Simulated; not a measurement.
# Te4Au2Br2, a composed functional: a self-consistent calculation at fixed positions

Program: an electronic-structure code (development build), plane waves with its own PAW datasets. The cell is a known structure type with other elements put in, then strained and with its atoms displaced. It was generated, and needn't be a real material.

## Input

Lengths are in Å, energies in eV and positions fractional. Keys for the starting density, mixing and convergence are left out.

```yaml
crystal:
  lattice:
    - [4.006556, 0.003167, -0.011737]
    - [1.998604, -5.987411, -0.001095]
    - [0.025615, 0.007057, -8.797584]
  atoms:
    - { symbol: Te, position: [0.606527, 0.773535, 0.937692] }
    - { symbol: Te, position: [0.349534, 0.239983, 0.445708] }
    - { symbol: Te, position: [0.400098, 0.219628, 0.04104] }
    - { symbol: Te, position: [0.615759, 0.792623, 0.561511] }
    - { symbol: Au, position: [0.100224, 0.825596, 0.770966] }
    - { symbol: Au, position: [0.902464, 0.184194, 0.249605] }
    - { symbol: Br, position: [0.848322, 0.32183, 0.746334] }
    - { symbol: Br, position: [0.149496, 0.660487, 0.240998] }
kpoints:
  mp_grid: { grid: [3, 2, 1], shift: [0, 0, 0] }
magnetization:
  spin_polarized: false
scf:
  occupations: { method: fermi_dirac }
hamiltonian:
  pseudopotentials: { kind: paw }
  xc:
    exchange: pbe
    correlation: pbe
    exx: [{ coeff: 0.195, omega: 0.491 }, { coeff: 0.094 }]
basis:
  ecutwfc: 420
```

## Result

The hybrid ran on the mesh above. Its free energy and density were then corrected to a 5×3×2 mesh, by adding the change that a PBE run showed between the two meshes.

- Free energy: -59802.7976 eV per cell, -7475.3497 eV per atom (its zero depends on the PAW datasets)
- Valence electrons: 116
- k-points at the start of the run: 4
- Spin: not polarised

Electrons near each atom are the smooth valence density's integral over a sphere (radii in Å: Te 1.40, Au 1.40, Br 1.40). The spheres may overlap, only waves up to 11 Å⁻¹ are summed, and the values aren't ionic charges.

| Atom | Electrons |
|---|---|
| Te 1 | 14.20 |
| Te 2 | 14.03 |
| Te 3 | 14.02 |
| Te 4 | 14.02 |
| Au 5 | 18.10 |
| Au 6 | 17.93 |
| Br 7 | 6.07 |
| Br 8 | 6.05 |

Long-wave Fourier components of the smooth valence density, as the integral over the cell of the density times exp(-iG·r), in electrons:

| h k l | d, Å | Re | Im |
|---|---|---|---|
| 0 0 1 | 8.797 | 2.93 | 2.32 |
| 0 1 0 | 5.989 | 17.8 | -1.11 |
| 0 1 -1 | 4.954 | 37.1 | -0.09 |
| 0 1 1 | 4.947 | -35.0 | 4.67 |
| 0 0 2 | 4.399 | -1.80 | 4.79 |
| 1 0 0 | 3.801 | -5.19 | -1.40 |
| 1 1 0 | 3.798 | -7.17 | -0.89 |
| 0 1 -2 | 3.548 | -0.54 | -1.96 |
| 0 1 2 | 3.542 | -3.86 | -1.09 |
| 1 0 1 | 3.497 | -1.35 | -1.76 |
| 1 1 1 | 3.493 | 6.02 | 0.83 |
| 1 0 -1 | 3.482 | -1.15 | 2.50 |
| 1 1 -1 | 3.480 | 1.22 | 1.83 |
| 0 2 0 | 2.994 | -52.6 | 3.37 |

This state isn't known to be the ground state.
